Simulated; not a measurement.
# Rh6Pb6, LDA: a self-consistent calculation at fixed positions

Program: an electronic-structure code (development build), plane waves with its own PAW datasets. The cell is a slab in vacuum. It was generated, and needn't be a real material.

## Input

Lengths are in Å, energies in eV and positions fractional. Keys for the starting density, mixing and convergence are left out.

```yaml
crystal:
  lattice:
    - [5.708457, 0.0, 0.0]
    - [2.720011, -6.593672, 0.0]
    - [0.0, 0.0, 16.238741]
  atoms:
    - { symbol: Rh, position: [0.52625, 0.450872, 0.032683] }
    - { symbol: Rh, position: [0.72037, 0.966502, 0.24752] }
    - { symbol: Rh, position: [0.638735, 0.714652, 0.126235] }
    - { symbol: Rh, position: [0.876559, 0.276412, 0.347678] }
    - { symbol: Rh, position: [0.050979, 0.408429, 0.039934] }
    - { symbol: Rh, position: [0.229067, 0.00791, 0.25489] }
    - { symbol: Pb, position: [0.460667, 0.121307, 0.117665] }
    - { symbol: Pb, position: [0.683135, 0.672567, 0.314706] }
    - { symbol: Pb, position: [0.88684, 0.291996, 0.161953] }
    - { symbol: Pb, position: [0.04965, 0.86288, 0.385131] }
    - { symbol: Pb, position: [0.151149, 0.762014, 0.139103] }
    - { symbol: Pb, position: [0.383042, 0.29655, 0.343899] }
kpoints:
  mp_grid: { grid: [4, 3, 1], shift: [0.5, 0.0, 0.0] }
magnetization:
  spin_polarized: false
scf:
  occupations: { method: gaussian, width: 0.0152 }
  lower_state_search: "off"
hamiltonian:
  pseudopotentials: { kind: paw }
  xc: lda
basis:
  ecutwfc: 420
```

## Result

- Free energy: -107277.6781 eV per cell, -8939.8065 eV per atom (its zero depends on the PAW datasets)
- Energy extrapolated to zero smearing: -107277.6770 eV per cell
- Valence electrons: 186
- k-points at the start of the run: 6
- Spin: not polarised

Electrons near each atom are the smooth valence density's integral over a sphere (radii in Å: Rh 1.40, Pb 1.40). The spheres may overlap, only waves up to 11 Å⁻¹ are summed, and the values aren't ionic charges.

| Atom | Electrons |
|---|---|
| Rh 1 | 15.98 |
| Rh 2 | 16.45 |
| Rh 3 | 16.18 |
| Rh 4 | 16.16 |
| Rh 5 | 16.11 |
| Rh 6 | 16.35 |
| Pb 7 | 12.20 |
| Pb 8 | 12.19 |
| Pb 9 | 12.22 |
| Pb 10 | 12.06 |
| Pb 11 | 12.03 |
| Pb 12 | 11.99 |

Long-wave Fourier components of the smooth valence density, as its integral over the cell times exp(-iG·r), in electrons:

| h k l | d, Å | Re | Im |
|---|---|---|---|
| 0 0 1 | 16.239 | 37.2 | -131 |
| 0 0 2 | 8.119 | -27.5 | -17.3 |
| 0 1 0 | 6.594 | 2.15 | -10.4 |
| 0 1 1 | 6.109 | -26.2 | -22.7 |
| 0 1 -1 | 6.109 | -21.5 | 17.9 |
| 0 0 3 | 5.413 | 27.0 | -26.5 |
| 1 0 0 | 5.277 | 1.65 | 13.9 |
| 1 1 0 | 5.199 | -2.10 | -17.9 |
| 0 1 2 | 5.119 | -33.1 | -1.03 |
| 0 1 -2 | 5.119 | -53.4 | -15.1 |
| 1 0 1 | 5.019 | -0.47 | -3.07 |
| 1 0 -1 | 5.019 | -27.7 | 1.58 |
| 1 1 1 | 4.952 | -26.3 | -2.44 |
| 1 1 -1 | 4.952 | 4.82 | -9.47 |

This state isn't known to be the ground state.
